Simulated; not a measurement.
# Fe4Ge2, PBE: a self-consistent calculation at fixed positions

Program: an electronic-structure code (development build), plane waves with its own PAW datasets. The cell is a known structure type with other elements put in, then strained and with its atoms displaced. It was generated, and needn't be a real material.

## Input

Lengths are in Å, energies in eV and positions fractional. Keys for the starting density, mixing and convergence are left out.

```yaml
crystal:
  lattice:
    - [3.364485, 0.002515, -0.033889]
    - [0.002515, 3.392197, -0.003788]
    - [-0.055808, -0.006238, 5.729282]
  atoms:
    - { symbol: Fe, position: [0.959167, 0.995203, 0.99638] }
    - { symbol: Fe, position: [0.541589, 0.463931, 0.993091] }
    - { symbol: Fe, position: [0.009832, 0.471551, 0.33668] }
    - { symbol: Fe, position: [0.525258, 0.975162, 0.67281] }
    - { symbol: Ge, position: [0.975211, 0.440734, 0.736049] }
    - { symbol: Ge, position: [0.53181, 0.032532, 0.260642] }
kpoints:
  mp_grid: { grid: [5, 5, 3], shift: [0.5, 0.0, 0.0] }
magnetization:
  spin_polarized: false
scf:
  occupations: { method: fermi_dirac }
  lower_state_search: "off"
hamiltonian:
  pseudopotentials: { kind: paw }
  xc: pbe
basis:
  ecutwfc: 420
```

## Result

- Free energy: -26508.6252 eV per cell, -4418.1042 eV per atom (its zero depends on the PAW datasets)
- Energy extrapolated to zero smearing: -26508.4876 eV per cell
- Valence electrons: 92
- k-points at the start of the run: 38
- Spin: not polarised

Electrons near each atom are the smooth valence density's integral over a sphere (radii in Å: Fe 1.40, Ge 1.40). The spheres may overlap, only waves up to 11 Å⁻¹ are summed, and the values aren't ionic charges.

| Atom | Electrons |
|---|---|
| Fe 1 | 17.16 |
| Fe 2 | 17.17 |
| Fe 3 | 16.21 |
| Fe 4 | 16.30 |
| Ge 5 | 14.29 |
| Ge 6 | 14.17 |

Long-wave Fourier components of the smooth valence density, as its integral over the cell times exp(-iG·r), in electrons:

| h k l | d, Å | Re | Im |
|---|---|---|---|
| 0 0 1 | 5.728 | 12.8 | 1.37 |
| 0 1 0 | 3.392 | 0.85 | -8.62 |
| 1 0 0 | 3.364 | 0.24 | 11.2 |
| 1 0 -1 | 2.926 | 1.14 | 6.15 |
| 0 1 -1 | 2.922 | 2.67 | -2.57 |
| 0 1 1 | 2.916 | -0.65 | -0.55 |
| 1 0 1 | 2.876 | -2.78 | 4.03 |
| 0 0 2 | 2.864 | -7.82 | 1.80 |
| 1 1 0 | 2.390 | -15.2 | 0.40 |
| 1 -1 0 | 2.387 | -17.2 | 4.76 |
| 1 1 -1 | 2.218 | 22.1 | 2.25 |
| 1 -1 -1 | 2.213 | 29.2 | -5.51 |
| 1 0 -2 | 2.203 | -0.49 | -11.5 |
| 1 1 1 | 2.194 | 34.0 | 3.68 |

This state isn't known to be the ground state.
